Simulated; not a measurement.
# Tl3Lu3Mg3, PBE: a self-consistent calculation at fixed positions

Program: an electronic-structure code (development build), plane waves with its own PAW datasets. The cell is a known structure type with other elements put in, at an estimated volume. It was generated, and needn't be a real material.

## Input

Lengths are in Å, energies in eV and positions fractional. Keys for the starting density, mixing and convergence are left out.

```yaml
crystal:
  lattice:
    - [3.716448, 6.437075, 0.0]
    - [-3.716448, 6.437075, 0.0]
    - [0.0, 0.0, 4.555056]
  atoms:
    - { symbol: Tl, position: [0.3333, 0.3334, 0.5] }
    - { symbol: Tl, position: [0.6667, 0.6666, 0.5] }
    - { symbol: Tl, position: [0.0, 0.0, 0.0] }
    - { symbol: Lu, position: [0.57295, 0.42705, 0.0] }
    - { symbol: Lu, position: [0.42705, 0.0, 0.0] }
    - { symbol: Lu, position: [0.0, 0.57295, 0.0] }
    - { symbol: Mg, position: [0.2437, 0.7563, 0.5] }
    - { symbol: Mg, position: [0.7563, 0.0, 0.5] }
    - { symbol: Mg, position: [0.0, 0.2437, 0.5] }
kpoints:
  mp_grid: { grid: [3, 3, 4], shift: [0.0, 0.0, 0.5] }
magnetization:
  spin_polarized: false
scf:
  occupations: { method: fermi_dirac, width: 0.1106 }
  lower_state_search: "off"
hamiltonian:
  pseudopotentials: { kind: paw }
  xc: pbe
basis:
  ecutwfc: 420
```

## Result

- Free energy: -84303.4045 eV per cell, -9367.0449 eV per atom (its zero depends on the PAW datasets)
- Energy extrapolated to zero smearing: -84303.3546 eV per cell
- Valence electrons: 144
- k-points at the start of the run: 8
- Spin: not polarised

Electrons near each atom are the smooth valence density's integral over a sphere (radii in Å: Tl 1.40, Lu 1.40, Mg 1.40). The spheres may overlap, only waves up to 11 Å⁻¹ are summed, and the values aren't ionic charges.

| Atom | Electrons |
|---|---|
| Tl 1 | 11.55 |
| Tl 2 | 11.55 |
| Tl 3 | 11.52 |
| Lu 4 | 22.75 |
| Lu 5 | 22.75 |
| Lu 6 | 22.75 |
| Mg 7 | 8.99 |
| Mg 8 | 8.99 |
| Mg 9 | 8.99 |

Long-wave Fourier components of the smooth valence density, as its integral over the cell times exp(-iG·r), in electrons:

| h k l | d, Å | Re | Im |
|---|---|---|---|
| 0 1 0 | 6.437 | -8.21 | 0.00 |
| 1 1 0 | 6.437 | -8.19 | 0.00 |
| 1 0 0 | 6.437 | -8.19 | 0.00 |
| 0 0 1 | 4.555 | 27.3 | 0.00 |
| 0 1 1 | 3.718 | -6.56 | 0.00 |
| 0 1 -1 | 3.718 | -6.56 | 0.00 |
| 1 0 1 | 3.718 | -6.57 | 0.00 |
| 1 0 -1 | 3.718 | -6.57 | 0.00 |
| 1 1 1 | 3.718 | -6.57 | 0.00 |
| 1 1 -1 | 3.718 | -6.57 | 0.00 |
| 1 2 0 | 3.716 | -4.22 | -17.2 |
| 1 -1 0 | 3.716 | -4.22 | -17.2 |
| 2 1 0 | 3.716 | -4.22 | 17.2 |
| 0 2 0 | 3.219 | 32.1 | 0.00 |

This state isn't known to be the ground state.
